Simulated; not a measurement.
# Zn2S2, r2SCAN: a self-consistent calculation at fixed positions

Program: an electronic-structure code (development build), plane waves with its own PAW datasets. The cell is strained, with displaced atoms. It was generated, and needn't be a real material.

## Input

Lengths are in Å, energies in eV and positions fractional. Keys for the starting density, mixing and convergence are left out.

```yaml
crystal:
  lattice:
    - [3.701307, -0.001139, 0.008983]
    - [-1.85164, 3.260385, 0.000664]
    - [0.014717, 0.009753, 6.173874]
  atoms:
    - { symbol: Zn, position: [0.34934, 0.678646, 0.001207] }
    - { symbol: Zn, position: [0.666155, 0.333356, 0.497479] }
    - { symbol: S, position: [0.348448, 0.673993, 0.370985] }
    - { symbol: S, position: [0.659785, 0.321734, 0.882616] }
kpoints:
  mp_grid: { grid: [6, 6, 3], shift: [0.0, 0.0, 0.0] }
magnetization:
  spin_polarized: false
scf:
  occupations: { method: fermi_dirac, width: 0.0132 }
  lower_state_search: "off"
hamiltonian:
  pseudopotentials: { kind: paw }
  xc: r2scan
basis:
  ecutwfc: 500
```

## Result

- Free energy: -8466.7746 eV per cell, -2116.6937 eV per atom (its zero depends on the PAW datasets)
- Energy extrapolated to zero smearing: -8466.7746 eV per cell
- Valence electrons: 36
- k-points at the start of the run: 56
- Spin: not polarised

Electrons near each atom are the smooth valence density's integral over a sphere (radii in Å: Zn 1.40, S 1.32). The spheres may overlap, only waves up to 11 Å⁻¹ are summed, and the values aren't ionic charges.

| Atom | Electrons |
|---|---|
| Zn 1 | 11.69 |
| Zn 2 | 11.57 |
| S 3 | 5.56 |
| S 4 | 5.55 |

Long-wave Fourier components of the smooth valence density, as its integral over the cell times exp(-iG·r), in electrons:

| h k l | d, Å | Re | Im |
|---|---|---|---|
| 0 0 1 | 6.174 | 0.26 | -0.51 |
| 0 1 0 | 3.260 | -10.9 | 0.27 |
| 1 -1 0 | 3.220 | -11.4 | 0.21 |
| 1 0 0 | 3.218 | -12.8 | 0.54 |
| 0 0 2 | 3.087 | 17.2 | 5.74 |
| 0 1 1 | 2.886 | 3.59 | 11.6 |
| 0 1 -1 | 2.879 | -2.50 | 11.2 |
| 1 0 1 | 2.860 | -3.42 | -10.6 |
| 1 -1 1 | 2.858 | 2.88 | 11.3 |
| 1 -1 -1 | 2.852 | -2.92 | 11.2 |
| 1 0 -1 | 2.847 | 2.07 | -11.1 |
| 0 1 2 | 2.245 | -6.28 | -1.13 |
| 0 1 -2 | 2.238 | -6.87 | 1.28 |
| 1 0 2 | 2.234 | -7.97 | -0.93 |

This state isn't known to be the ground state.
